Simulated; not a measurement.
# Cs2BiAgBr6, r2SCAN: a self-consistent calculation at fixed positions

Program: an electronic-structure code (development build), plane waves with its own PAW datasets. The cell is a known structure type with other elements put in, at an estimated volume. It was generated, and needn't be a real material.

## Input

Lengths are in Å, energies in eV and positions fractional. Keys for the starting density, mixing and convergence are left out.

```yaml
crystal:
  lattice:
    - [0.0, 5.565101, 5.565101]
    - [5.565101, 0.0, 5.565101]
    - [5.565101, 5.565101, 0.0]
  atoms:
    - { symbol: Cs, position: [0.25, 0.25, 0.25] }
    - { symbol: Cs, position: [0.75, 0.75, 0.75] }
    - { symbol: Bi, position: [0.0, 0.0, 0.0] }
    - { symbol: Ag, position: [0.5, 0.5, 0.5] }
    - { symbol: Br, position: [0.75373, 0.24627, 0.24627] }
    - { symbol: Br, position: [0.24627, 0.75373, 0.24627] }
    - { symbol: Br, position: [0.24627, 0.75373, 0.75373] }
    - { symbol: Br, position: [0.75373, 0.24627, 0.75373] }
    - { symbol: Br, position: [0.24627, 0.24627, 0.75373] }
    - { symbol: Br, position: [0.75373, 0.75373, 0.24627] }
kpoints:
  mp_grid: { grid: [3, 3, 3], shift: [0.0, 0.0, 0.0] }
magnetization:
  spin_polarized: false
scf:
  occupations: { method: fermi_dirac }
  lower_state_search: "off"
hamiltonian:
  pseudopotentials: { kind: paw }
  xc: r2scan
basis:
  ecutwfc: 500
```

## Result

- Free energy: -48156.7868 eV per cell, -4815.6787 eV per atom (its zero depends on the PAW datasets)
- Energy extrapolated to zero smearing: -48156.7868 eV per cell
- Valence electrons: 94
- k-points at the start of the run: 4
- Spin: not polarised

Electrons near each atom are the smooth valence density's integral over a sphere (radii in Å: Cs 1.40, Bi 1.40, Ag 1.40, Br 1.40). The spheres may overlap, only waves up to 11 Å⁻¹ are summed, and the values aren't ionic charges.

| Atom | Electrons |
|---|---|
| Cs 1 | 6.67 |
| Cs 2 | 6.67 |
| Bi 3 | 12.70 |
| Ag 4 | 17.89 |
| Br 5 | 6.14 |
| Br 6 | 6.14 |
| Br 7 | 6.14 |
| Br 8 | 6.14 |
| Br 9 | 6.14 |
| Br 10 | 6.14 |

Long-wave Fourier components of the smooth valence density, as its integral over the cell times exp(-iG·r), in electrons:

| h k l | d, Å | Re | Im |
|---|---|---|---|
| 0 0 1 | 6.426 | -3.79 | 0.00 |
| 0 1 0 | 6.426 | -3.79 | 0.00 |
| 1 0 0 | 6.426 | -3.79 | 0.00 |
| 1 1 1 | 6.426 | -3.79 | 0.00 |
| 0 1 1 | 5.565 | 27.0 | 0.00 |
| 1 0 1 | 5.565 | 27.0 | 0.00 |
| 1 1 0 | 5.565 | 27.0 | 0.00 |
| 0 1 -1 | 3.935 | 25.2 | 0.00 |
| 1 0 -1 | 3.935 | 25.2 | 0.00 |
| 1 1 2 | 3.935 | 25.2 | 0.00 |
| 1 2 1 | 3.935 | 25.2 | 0.00 |
| 1 -1 0 | 3.935 | 25.2 | 0.00 |
| 2 1 1 | 3.935 | 25.2 | 0.00 |
| 0 1 2 | 3.356 | -5.08 | 0.00 |

This state isn't known to be the ground state.
